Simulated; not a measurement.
# Cs3Se2O8H, r2SCAN: a self-consistent calculation at fixed positions

Program: an electronic-structure code (development build), plane waves with its own PAW datasets. The cell matches entry 2100808 of the Crystallography Open Database, at 0.999 times its volume per atom.

## Input

Lengths are in Å, energies in eV and positions fractional. Keys for the starting density, mixing and convergence are left out.

```yaml
crystal:
  lattice:
    - [5.44394332, 3.19196478, 0.0]
    - [5.44394332, -3.19196478, 0.0]
    - [3.21954411, 0.0, -7.80270053]
  atoms:
    - { symbol: Cs, position: [0.0, 0.0, 0.0] }
    - { symbol: Cs, position: [0.19761, 0.19761, 0.39276] }
    - { symbol: Cs, position: [0.80239, 0.80239, 0.60724] }
    - { symbol: Se, position: [0.42702, 0.42702, 0.76505] }
    - { symbol: Se, position: [0.57298, 0.57298, 0.23495] }
    - { symbol: O, position: [0.6974, 0.2754, 0.3094] }
    - { symbol: O, position: [0.7246, 0.3026, 0.6906] }
    - { symbol: O, position: [0.3026, 0.7246, 0.6906] }
    - { symbol: O, position: [0.2754, 0.6974, 0.3094] }
    - { symbol: O, position: [0.3906, 0.3906, 0.9793] }
    - { symbol: O, position: [0.6094, 0.6094, 0.0207] }
    - { symbol: O, position: [0.2881, 0.2881, 0.738] }
    - { symbol: O, position: [0.7119, 0.7119, 0.262] }
    - { symbol: H, position: [0.5, 0.5, 0.0] }
kpoints:
  mp_grid: { grid: [4, 4, 3], shift: [0.5, 0.5, 0.5] }
magnetization:
  spin_polarized: false
scf:
  occupations: { method: gaussian, width: 0.0134 }
  lower_state_search: "off"
hamiltonian:
  pseudopotentials: { kind: paw }
  xc: r2scan
basis:
  ecutwfc: 500
```

## Result

- Free energy: -32577.1530 eV per cell, -2326.9395 eV per atom (its zero depends on the PAW datasets)
- Energy extrapolated to zero smearing: -32577.1530 eV per cell
- Valence electrons: 108
- k-points at the start of the run: 16
- Spin: not polarised

Electrons near each atom are the smooth valence density's integral over a sphere (radii in Å: Cs 1.40, Se 1.40, O 0.95, H 0.66). The spheres may overlap, only waves up to 11 Å⁻¹ are summed, and the values aren't ionic charges.

| Atom | Electrons |
|---|---|
| Cs 1 | 6.69 |
| Cs 2 | 6.68 |
| Cs 3 | 6.68 |
| Se 4 | 18.40 |
| Se 5 | 18.40 |
| O 6 | 5.82 |
| O 7 | 5.82 |
| O 8 | 5.82 |
| O 9 | 5.82 |
| O 10 | 5.82 |
| O 11 | 5.82 |
| O 12 | 5.82 |
| O 13 | 5.82 |
| H 14 | 0.72 |

Long-wave Fourier components of the smooth valence density, as its integral over the cell times exp(-iG·r), in electrons:

| h k l | d, Å | Re | Im |
|---|---|---|---|
| 0 0 1 | 7.803 | 1.58 | 0.00 |
| 0 1 0 | 5.391 | -31.6 | 0.00 |
| 1 0 0 | 5.391 | -31.6 | 0.00 |
| 1 1 1 | 5.235 | -18.2 | 0.00 |
| 1 1 0 | 5.032 | 27.6 | 0.00 |
| 0 1 1 | 4.931 | 9.67 | 0.00 |
| 1 0 1 | 4.931 | 9.67 | 0.00 |
| 0 1 -1 | 4.064 | -22.0 | 0.00 |
| 1 0 -1 | 4.064 | -22.0 | 0.00 |
| 0 0 2 | 3.901 | -31.8 | 0.00 |
| 1 1 2 | 3.883 | -17.0 | 0.00 |
| 1 1 -1 | 3.643 | 30.8 | 0.00 |
| 0 1 2 | 3.521 | 32.2 | 0.00 |
| 1 0 2 | 3.521 | 32.2 | 0.00 |

This state isn't known to be the ground state.
